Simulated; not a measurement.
# Ta2O2Sn, a composed functional: a self-consistent calculation at fixed positions

Program: an electronic-structure code (development build), plane waves with its own PAW datasets. The cell is a known structure type with other elements put in, at an estimated volume. It was generated, and needn't be a real material.

## Input

Lengths are in Å, energies in eV and positions fractional. Keys for the starting density, mixing and convergence are left out.

```yaml
crystal:
  lattice:
    - [0.0, 3.140738, 0.0]
    - [4.616956, 0.0, 0.0]
    - [2.308478, 1.570369, -4.827412]
  atoms:
    - { symbol: Ta, position: [0.32, 0.32, 0.36] }
    - { symbol: Ta, position: [0.68, 0.68, 0.64] }
    - { symbol: O, position: [0.36, 0.86, 0.28] }
    - { symbol: O, position: [0.64, 0.14, 0.72] }
    - { symbol: Sn, position: [0.0, 0.0, 0.0] }
kpoints:
  mp_grid: { grid: [6, 4, 4], shift: [0.5, 0.0, 0.0] }
magnetization:
  spin_polarized: false
scf:
  occupations: { method: fermi_dirac }
  lower_state_search: "off"
hamiltonian:
  pseudopotentials: { kind: paw }
  xc: { exchange: pbe, correlation: pbe }
basis:
  ecutwfc: 420
```

## Result

- Free energy: -27018.9982 eV per cell, -5403.7996 eV per atom (its zero depends on the PAW datasets)
- Energy extrapolated to zero smearing: -27018.9474 eV per cell
- Valence electrons: 52
- k-points at the start of the run: 30
- Spin: not polarised

Electrons near each atom are the smooth valence density's integral over a sphere (radii in Å: Ta 1.40, O 0.95, Sn 1.40). The spheres may overlap, only waves up to 11 Å⁻¹ are summed, and the values aren't ionic charges.

| Atom | Electrons |
|---|---|
| Ta 1 | 11.10 |
| Ta 2 | 11.10 |
| O 3 | 5.79 |
| O 4 | 5.79 |
| Sn 5 | 12.72 |

Long-wave Fourier components of the smooth valence density, as its integral over the cell times exp(-iG·r), in electrons:

| h k l | d, Å | Re | Im |
|---|---|---|---|
| 0 0 1 | 4.827 | -3.30 | 0.00 |
| 0 1 0 | 4.165 | 8.99 | 0.00 |
| 0 1 1 | 4.165 | 8.99 | 0.00 |
| 1 0 0 | 2.987 | -2.87 | 0.00 |
| 1 0 1 | 2.987 | -2.87 | 0.00 |
| 0 1 2 | 2.640 | 10.9 | 0.00 |
| 0 1 -1 | 2.640 | 10.9 | 0.00 |
| 1 1 1 | 2.597 | 9.91 | 0.00 |
| 1 -1 0 | 2.597 | 9.91 | 0.00 |
| 0 0 2 | 2.414 | -1.99 | 0.00 |
| 0 2 1 | 2.308 | 22.4 | 0.00 |
| 1 1 0 | 2.287 | 1.88 | 0.00 |
| 1 1 2 | 2.287 | 1.88 | 0.00 |
| 1 -1 1 | 2.287 | 1.88 | 0.00 |

This state isn't known to be the ground state.
